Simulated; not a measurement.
# Sb2Na2Ti2O, PBE: a self-consistent calculation at fixed positions

Program: an electronic-structure code (development build), plane waves with its own PAW datasets. The cell is a slab in vacuum. It was generated, and needn't be a real material.

## Input

Lengths are in Å, energies in eV and positions fractional. Keys for the starting density, mixing and convergence are left out.

```yaml
crystal:
  lattice:
    - [4.038411, 0.0, 0.0]
    - [0.031286, 4.091516, 0.0]
    - [0.0, 0.0, 24.3048483]
  atoms:
    - { symbol: Sb, position: [0.299571, 0.655664, 0.48465619] }
    - { symbol: Sb, position: [0.35502, 0.642087, 0.65027554] }
    - { symbol: Na, position: [0.290601, 0.65879, 0.34972446] }
    - { symbol: Na, position: [0.826473, 0.13422, 0.44185848] }
    - { symbol: Ti, position: [0.803018, 0.697719, 0.57173895] }
    - { symbol: Ti, position: [0.302176, 0.152021, 0.55778729] }
    - { symbol: O, position: [0.841213, 0.125039, 0.56959414] }
kpoints:
  mp_grid: { grid: [5, 5, 1], shift: [0.0, 0.5, 0.0] }
magnetization:
  spin_polarized: false
scf:
  occupations: { method: fermi_dirac }
  lower_state_search: "off"
hamiltonian:
  pseudopotentials: { kind: paw }
  xc: pbe
efield:
  axis: 3
  dipole_correction: true
basis:
  ecutwfc: 420
```

## Result

- Free energy: -21511.1673 eV per cell, -3073.0239 eV per atom (its zero depends on the PAW datasets)
- Energy extrapolated to zero smearing: -21511.0904 eV per cell
- Valence electrons: 78
- k-points at the start of the run: 13
- Spin: not polarised

Electrons near each atom are the smooth valence density's integral over a sphere (radii in Å: Sb 1.40, Na 1.40, Ti 1.40, O 0.95). The spheres may overlap, only waves up to 11 Å⁻¹ are summed, and the values aren't ionic charges.

| Atom | Electrons |
|---|---|
| Sb 1 | 13.35 |
| Sb 2 | 13.10 |
| Na 3 | 8.20 |
| Na 4 | 8.33 |
| Ti 5 | 11.58 |
| Ti 6 | 11.30 |
| O 7 | 5.82 |

Long-wave Fourier components of the smooth valence density, as its integral over the cell times exp(-iG·r), in electrons:

| h k l | d, Å | Re | Im |
|---|---|---|---|
| 0 0 1 | 24.305 | -64.3 | 12.1 |
| 0 0 2 | 12.152 | 33.0 | -18.1 |
| 0 0 3 | 8.102 | -4.92 | 16.2 |
| 0 0 4 | 6.076 | -6.17 | -10.0 |
| 0 0 5 | 4.861 | 2.69 | 3.84 |
| 0 1 0 | 4.091 | -6.27 | 16.0 |
| 0 0 6 | 4.051 | 2.30 | 0.64 |
| 1 0 0 | 4.038 | -5.74 | -15.5 |
| 0 1 1 | 4.035 | -0.15 | -11.5 |
| 0 1 -1 | 4.035 | 5.02 | -8.73 |
| 1 0 1 | 3.984 | 2.87 | 6.59 |
| 1 0 -1 | 3.984 | 2.66 | 13.3 |
| 0 1 2 | 3.878 | 8.35 | -1.32 |
| 0 1 -2 | 3.878 | 2.19 | -3.02 |

This state isn't known to be the ground state.
